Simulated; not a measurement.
# Nb4Ni4Ge4, PBE: a self-consistent calculation at fixed positions

Program: an electronic-structure code (development build), plane waves with its own PAW datasets. The cell is a slab in vacuum. It was generated, and needn't be a real material.

## Input

Lengths are in Å, energies in eV and positions fractional. Keys for the starting density, mixing and convergence are left out.

```yaml
crystal:
  lattice:
    - [7.151492, 0.0, 0.0]
    - [-0.025117, 3.778499, 0.0]
    - [0.0, 0.0, 22.42644877]
  atoms:
    - { symbol: Nb, position: [0.669173, 0.250358, 0.60957502] }
    - { symbol: Nb, position: [0.172408, 0.763446, 0.48106694] }
    - { symbol: Nb, position: [0.818387, 0.241631, 0.47062135] }
    - { symbol: Nb, position: [0.312539, 0.750368, 0.62098324] }
    - { symbol: Ni, position: [0.056578, 0.249211, 0.57169609] }
    - { symbol: Ni, position: [0.56957, 0.745798, 0.51911739] }
    - { symbol: Ni, position: [0.427484, 0.246587, 0.4312029] }
    - { symbol: Ni, position: [0.92562, 0.753904, 0.37901676] }
    - { symbol: Ge, position: [0.378568, 0.258256, 0.53971927] }
    - { symbol: Ge, position: [0.88063, 0.765351, 0.55516919] }
    - { symbol: Ge, position: [0.118973, 0.248933, 0.39420725] }
    - { symbol: Ge, position: [0.621563, 0.743195, 0.41468112] }
kpoints:
  mp_grid: { grid: [3, 5, 1], shift: [0.5, 0.5, 0.0] }
magnetization:
  spin_polarized: false
scf:
  occupations: { method: fermi_dirac }
  lower_state_search: "off"
hamiltonian:
  pseudopotentials: { kind: paw }
  xc: pbe
efield:
  axis: 3
  dipole_correction: true
basis:
  ecutwfc: 420
```

## Result

- Free energy: -58745.7525 eV per cell, -4895.4794 eV per atom (its zero depends on the PAW datasets)
- Energy extrapolated to zero smearing: -58745.5479 eV per cell
- Valence electrons: 180
- k-points at the start of the run: 8
- Spin: not polarised

Electrons near each atom are the smooth valence density's integral over a sphere (radii in Å: Nb 1.40, Ni 1.38, Ge 1.40). The spheres may overlap, only waves up to 11 Å⁻¹ are summed, and the values aren't ionic charges.

| Atom | Electrons |
|---|---|
| Nb 1 | 11.16 |
| Nb 2 | 11.26 |
| Nb 3 | 11.32 |
| Nb 4 | 11.06 |
| Ni 5 | 17.89 |
| Ni 6 | 17.99 |
| Ni 7 | 17.78 |
| Ni 8 | 17.62 |
| Ge 9 | 13.53 |
| Ge 10 | 13.49 |
| Ge 11 | 13.14 |
| Ge 12 | 13.24 |

Long-wave Fourier components of the smooth valence density, as the integral over the cell of the density times exp(-iG·r), in electrons:

| h k l | d, Å | Re | Im |
|---|---|---|---|
| 0 0 1 | 22.426 | -157 | -4.32 |
| 0 0 2 | 11.213 | 98.9 | 5.86 |
| 0 0 3 | 7.476 | -31.2 | -2.61 |
| 1 0 0 | 7.151 | 0.85 | 1.23 |
| 1 0 1 | 6.813 | 5.78 | -8.28 |
| 1 0 -1 | 6.813 | -1.75 | 5.83 |
| 1 0 2 | 6.029 | -13.8 | 7.56 |
| 1 0 -2 | 6.029 | -4.19 | -5.23 |
| 0 0 4 | 5.607 | -19.9 | -5.45 |
| 1 0 3 | 5.168 | 18.3 | 2.75 |
| 1 0 -3 | 5.168 | 13.7 | -4.78 |
| 0 0 5 | 4.485 | 41.4 | 15.8 |
| 1 0 4 | 4.412 | -16.9 | -16.7 |
| 1 0 -4 | 4.412 | -21.0 | 18.7 |

This state isn't known to be the ground state. Spin polarisation was switched off, and a magnetic state may lie much lower.
